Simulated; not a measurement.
# Mo2Ag4C8, PBE: a self-consistent calculation at fixed positions

Program: an electronic-structure code (development build), plane waves with its own PAW datasets. The cell is a known structure type with other elements put in, then strained and with its atoms displaced. It was generated, and needn't be a real material.

## Input

Lengths are in Å, energies in eV and positions fractional. Keys for the starting density, mixing and convergence are left out.

```yaml
crystal:
  lattice:
    - [0.007376, 4.596331, 4.621039]
    - [4.608822, 0.00074, 4.627674]
    - [4.609619, 4.603763, -5.7e-05]
  atoms:
    - { symbol: Mo, position: [0.992064, 0.990344, 0.015276] }
    - { symbol: Mo, position: [0.240958, 0.262363, 0.241181] }
    - { symbol: Ag, position: [0.62458, 0.615152, 0.646987] }
    - { symbol: Ag, position: [0.094173, 0.629207, 0.615187] }
    - { symbol: Ag, position: [0.633203, 0.61812, 0.134717] }
    - { symbol: Ag, position: [0.627545, 0.13003, 0.632171] }
    - { symbol: C, position: [0.377942, 0.351156, 0.355508] }
    - { symbol: C, position: [0.326739, 0.905634, 0.879287] }
    - { symbol: C, position: [0.349078, 0.374699, 0.888376] }
    - { symbol: C, position: [0.886993, 0.342913, 0.874988] }
    - { symbol: C, position: [0.909836, 0.361975, 0.369753] }
    - { symbol: C, position: [0.877362, 0.881579, 0.899062] }
    - { symbol: C, position: [0.350453, 0.902523, 0.384181] }
    - { symbol: C, position: [0.886987, 0.867669, 0.359352] }
kpoints:
  mp_grid: { grid: [4, 4, 4], shift: [0.5, 0.0, 0.0] }
magnetization:
  spin_polarized: false
scf:
  occupations: { method: fermi_dirac }
  lower_state_search: "off"
hamiltonian:
  pseudopotentials: { kind: paw }
  xc: pbe
basis:
  ecutwfc: 420
```

## Result

- Free energy: -42250.8507 eV per cell, -3017.9179 eV per atom (its zero depends on the PAW datasets)
- Energy extrapolated to zero smearing: -42250.6613 eV per cell
- Valence electrons: 136
- k-points at the start of the run: 32
- Spin: not polarised

Electrons near each atom are the smooth valence density's integral over a sphere (radii in Å: Mo 1.40, Ag 1.40, C 1.06). The spheres may overlap, only waves up to 11 Å⁻¹ are summed, and the values aren't ionic charges.

| Atom | Electrons |
|---|---|
| Mo 1 | 14.20 |
| Mo 2 | 14.10 |
| Ag 3 | 18.05 |
| Ag 4 | 18.12 |
| Ag 5 | 17.99 |
| Ag 6 | 18.02 |
| C 7 | 3.65 |
| C 8 | 3.69 |
| C 9 | 3.60 |
| C 10 | 3.62 |
| C 11 | 3.79 |
| C 12 | 3.69 |
| C 13 | 3.49 |
| C 14 | 3.73 |

Long-wave Fourier components of the smooth valence density, as its integral over the cell times exp(-iG·r), in electrons:

| h k l | d, Å | Re | Im |
|---|---|---|---|
| 0 0 1 | 5.326 | -9.41 | 10.3 |
| 1 1 1 | 5.326 | -8.36 | -11.0 |
| 0 1 0 | 5.325 | -12.1 | 9.40 |
| 1 0 0 | 5.315 | -6.03 | 13.4 |
| 1 1 0 | 4.624 | -1.45 | 1.17 |
| 0 1 1 | 4.606 | 1.03 | -0.15 |
| 1 0 1 | 4.600 | -4.45 | -2.02 |
| 1 2 1 | 3.266 | 17.1 | 4.00 |
| 0 1 -1 | 3.264 | 16.4 | -0.14 |
| 1 0 -1 | 3.261 | 16.9 | 1.59 |
| 2 1 1 | 3.259 | 18.1 | -5.50 |
| 1 1 2 | 3.257 | 16.7 | 6.04 |
| 1 -1 0 | 3.252 | 17.5 | -4.92 |
| 1 2 0 | 2.788 | 25.0 | 24.7 |

This state isn't known to be the ground state.
